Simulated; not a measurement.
# Y4Cd2P4, PBE: a self-consistent calculation at fixed positions

Program: an electronic-structure code (development build), plane waves with its own PAW datasets. The cell is a known structure type with other elements put in, then strained and with its atoms displaced. It was generated, and needn't be a real material.

## Input

Lengths are in Å, energies in eV and positions fractional. Keys for the starting density, mixing and convergence are left out.

```yaml
crystal:
  lattice:
    - [4.26195, -0.011068, 0.067354]
    - [2.152182, -8.234814, 0.106185]
    - [-0.113103, 0.063547, -7.160425]
  atoms:
    - { symbol: "Y", position: [0.322128, 0.385482, 0.414829] }
    - { symbol: "Y", position: [0.690039, 0.599826, 0.928962] }
    - { symbol: "Y", position: [0.472592, 0.061046, 0.772391] }
    - { symbol: "Y", position: [0.555361, 0.928852, 0.273539] }
    - { symbol: Cd, position: [0.111918, 0.796305, 0.607826] }
    - { symbol: Cd, position: [0.888947, 0.200351, 0.074976] }
    - { symbol: P, position: [0.05234, 0.851924, 0.994603] }
    - { symbol: P, position: [0.902493, 0.118124, 0.466698] }
    - { symbol: P, position: [0.325334, 0.354153, 0.011831] }
    - { symbol: P, position: [0.676605, 0.6574, 0.489393] }
kpoints:
  mp_grid: { grid: [5, 3, 3], shift: [0.0, 0.0, 0.0] }
magnetization:
  spin_polarized: false
scf:
  occupations: { method: fermi_dirac }
  lower_state_search: "off"
hamiltonian:
  pseudopotentials: { kind: paw }
  xc: pbe
basis:
  ecutwfc: 420
```

## Result

- Free energy: -34933.7446 eV per cell, -3493.3745 eV per atom (its zero depends on the PAW datasets)
- Energy extrapolated to zero smearing: -34933.6078 eV per cell
- Valence electrons: 104
- k-points at the start of the run: 23
- Spin: not polarised

Electrons near each atom are the smooth valence density's integral over a sphere (radii in Å: Y 1.40, Cd 1.40, P 1.39). The spheres may overlap, only waves up to 11 Å⁻¹ are summed, and the values aren't ionic charges.

| Atom | Electrons |
|---|---|
| Y 1 | 8.75 |
| Y 2 | 8.75 |
| Y 3 | 8.84 |
| Y 4 | 8.90 |
| Cd 5 | 18.86 |
| Cd 6 | 18.88 |
| P 7 | 4.41 |
| P 8 | 4.44 |
| P 9 | 4.55 |
| P 10 | 4.49 |

Long-wave Fourier components of the smooth valence density, as its integral over the cell times exp(-iG·r), in electrons:

| h k l | d, Å | Re | Im |
|---|---|---|---|
| 0 1 0 | 8.228 | 14.6 | 0.72 |
| 0 0 1 | 7.157 | 2.50 | 1.11 |
| 0 1 -1 | 5.448 | 16.3 | -21.2 |
| 0 1 1 | 5.354 | -17.3 | -19.1 |
| 1 1 0 | 4.129 | 12.0 | 2.44 |
| 1 0 0 | 4.120 | 7.74 | 2.19 |
| 0 2 0 | 4.114 | -16.3 | 0.38 |
| 1 1 -1 | 3.632 | 6.44 | -19.7 |
| 1 0 -1 | 3.611 | -6.60 | 17.0 |
| 0 2 -1 | 3.594 | -5.89 | -15.3 |
| 0 0 2 | 3.579 | 16.6 | -11.5 |
| 0 2 1 | 3.540 | 4.61 | -17.8 |
| 1 0 1 | 3.531 | 10.5 | 20.6 |
| 1 1 1 | 3.524 | -3.61 | -15.3 |

This state isn't known to be the ground state.
